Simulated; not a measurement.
# PdHg2Cl6, PBE: a self-consistent calculation at fixed positions

Program: an electronic-structure code (development build), plane waves with its own PAW datasets. The cell is a known structure type with other elements put in, then strained and with its atoms displaced. It was generated, and needn't be a real material.

## Input

Lengths are in Å, energies in eV and positions fractional. Keys for the starting density, mixing and convergence are left out.

```yaml
crystal:
  lattice:
    - [-0.081875, 4.649655, 4.655879]
    - [4.519812, 0.005734, 4.568271]
    - [4.54635, 4.588584, -0.020805]
  atoms:
    - { symbol: Pd, position: [0.000837, 0.965328, 0.026671] }
    - { symbol: Hg, position: [0.279717, 0.223387, 0.243881] }
    - { symbol: Hg, position: [0.748709, 0.768506, 0.737107] }
    - { symbol: Cl, position: [0.772863, 0.219415, 0.260702] }
    - { symbol: Cl, position: [0.248353, 0.766924, 0.240706] }
    - { symbol: Cl, position: [0.248614, 0.745273, 0.764324] }
    - { symbol: Cl, position: [0.764164, 0.249353, 0.754786] }
    - { symbol: Cl, position: [0.232211, 0.24598, 0.75714] }
    - { symbol: Cl, position: [0.796432, 0.742524, 0.250046] }
kpoints:
  mp_grid: { grid: [4, 4, 4], shift: [0.0, 0.5, 0.5] }
magnetization:
  spin_polarized: false
scf:
  occupations: { method: fermi_dirac }
  lower_state_search: "off"
hamiltonian:
  pseudopotentials: { kind: paw }
  xc: pbe
basis:
  ecutwfc: 420
```

## Result

- Free energy: -41077.1307 eV per cell, -4564.1256 eV per atom (its zero depends on the PAW datasets)
- Energy extrapolated to zero smearing: -41077.0596 eV per cell
- Valence electrons: 100
- k-points at the start of the run: 32
- Spin: not polarised

Electrons near each atom are the smooth valence density's integral over a sphere (radii in Å: Pd 1.40, Hg 1.40, Cl 1.28). The spheres may overlap, only waves up to 11 Å⁻¹ are summed, and the values aren't ionic charges.

| Atom | Electrons |
|---|---|
| Pd 1 | 18.23 |
| Hg 2 | 18.33 |
| Hg 3 | 18.32 |
| Cl 4 | 6.24 |
| Cl 5 | 6.30 |
| Cl 6 | 6.25 |
| Cl 7 | 6.17 |
| Cl 8 | 6.18 |
| Cl 9 | 6.55 |

Long-wave Fourier components of the smooth valence density, as its integral over the cell times exp(-iG·r), in electrons:

| h k l | d, Å | Re | Im |
|---|---|---|---|
| 1 0 0 | 5.405 | 15.8 | -0.11 |
| 0 0 1 | 5.311 | 15.2 | -2.51 |
| 1 1 1 | 5.278 | 17.0 | 0.48 |
| 0 1 0 | 5.270 | 21.0 | 3.38 |
| 1 1 0 | 4.621 | -7.36 | 5.21 |
| 1 0 1 | 4.616 | -7.57 | -3.95 |
| 0 1 1 | 4.573 | -6.91 | -2.55 |
| 2 1 1 | 3.289 | 31.5 | -0.67 |
| 1 0 -1 | 3.289 | 30.7 | -1.94 |
| 1 -1 0 | 3.268 | 29.8 | -5.35 |
| 0 1 -1 | 3.243 | 29.4 | 5.18 |
| 1 1 2 | 3.229 | 30.6 | 0.58 |
| 1 2 1 | 3.213 | 30.0 | 2.50 |
| 2 1 0 | 2.816 | 10.2 | 2.33 |

This state isn't known to be the ground state.
